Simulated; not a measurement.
# Se4Cu6K2, a composed functional: a self-consistent calculation at fixed positions

Program: an electronic-structure code (development build), plane waves with its own PAW datasets. The cell is a slab in vacuum. It was generated, and needn't be a real material.

## Input

Lengths are in Å, energies in eV and positions fractional. Keys for the starting density, mixing and convergence are left out.

```yaml
crystal:
  lattice:
    - [3.901159, 0.0, 0.0]
    - [-1.943479, 7.596059, 0.0]
    - [0.0, 0.0, 24.01341152]
  atoms:
    - { symbol: Se, position: [0.446079, 0.817175, 0.64603114] }
    - { symbol: Se, position: [0.798901, 0.723798, 0.44541863] }
    - { symbol: Se, position: [0.58337, 0.240459, 0.47003506] }
    - { symbol: Se, position: [0.695453, 0.348436, 0.62125725] }
    - { symbol: Cu, position: [0.082647, 0.231941, 0.4158839] }
    - { symbol: Cu, position: [0.980786, 0.96927, 0.35507191] }
    - { symbol: Cu, position: [0.297657, 0.636997, 0.37768872] }
    - { symbol: Cu, position: [0.775632, 0.50219, 0.40277592] }
    - { symbol: Cu, position: [0.454064, 0.958229, 0.43258702] }
    - { symbol: Cu, position: [0.638653, 0.231089, 0.35396886] }
    - { symbol: K, position: [0.257016, 0.541171, 0.52917522] }
    - { symbol: K, position: [0.024829, 0.050248, 0.56964719] }
kpoints:
  mp_grid: { grid: [5, 3, 1], shift: [0.0, 0.0, 0.0] }
magnetization:
  spin_polarized: false
scf:
  occupations: { method: fermi_dirac, width: 0.0163 }
  lower_state_search: "off"
hamiltonian:
  pseudopotentials: { kind: paw }
  xc: { exchange: { b88: 0.59, pbe: 0.41 }, correlation: pbe }
efield:
  axis: 3
  dipole_correction: true
basis:
  ecutwfc: 420
```

## Result

- Free energy: -64761.2958 eV per cell, -5396.7747 eV per atom (its zero depends on the PAW datasets)
- Energy extrapolated to zero smearing: -64761.2900 eV per cell
- Valence electrons: 196
- k-points at the start of the run: 8
- Spin: not polarised

Electrons near each atom are the smooth valence density's integral over a sphere (radii in Å: Se 1.40, Cu 1.40, K 1.40). The spheres may overlap, only waves up to 11 Å⁻¹ are summed, and the values aren't ionic charges.

| Atom | Electrons |
|---|---|
| Se 1 | 14.59 |
| Se 2 | 15.46 |
| Se 3 | 15.21 |
| Se 4 | 14.66 |
| Cu 5 | 18.78 |
| Cu 6 | 18.19 |
| Cu 7 | 18.53 |
| Cu 8 | 19.31 |
| Cu 9 | 18.46 |
| Cu 10 | 18.35 |
| K 11 | 7.90 |
| K 12 | 7.86 |

Long-wave Fourier components of the smooth valence density, as its integral over the cell times exp(-iG·r), in electrons:

| h k l | d, Å | Re | Im |
|---|---|---|---|
| 0 0 1 | 24.013 | -154 | -50.5 |
| 0 0 2 | 12.007 | 55.5 | 77.7 |
| 0 0 3 | 8.005 | 39.8 | -72.7 |
| 0 1 0 | 7.596 | 5.27 | -13.1 |
| 0 1 1 | 7.242 | -10.5 | 7.48 |
| 0 1 -1 | 7.242 | 6.71 | 15.6 |
| 0 1 2 | 6.419 | 3.89 | -3.60 |
| 0 1 -2 | 6.419 | -12.3 | -11.3 |
| 0 0 4 | 6.003 | -82.2 | 45.1 |
| 0 1 3 | 5.510 | 6.41 | 2.56 |
| 0 1 -3 | 5.510 | 3.99 | 2.28 |
| 0 0 5 | 4.803 | 64.5 | -14.6 |
| 0 1 4 | 4.710 | -8.17 | -1.14 |
| 0 1 -4 | 4.710 | 11.7 | 4.43 |

This state isn't known to be the ground state.
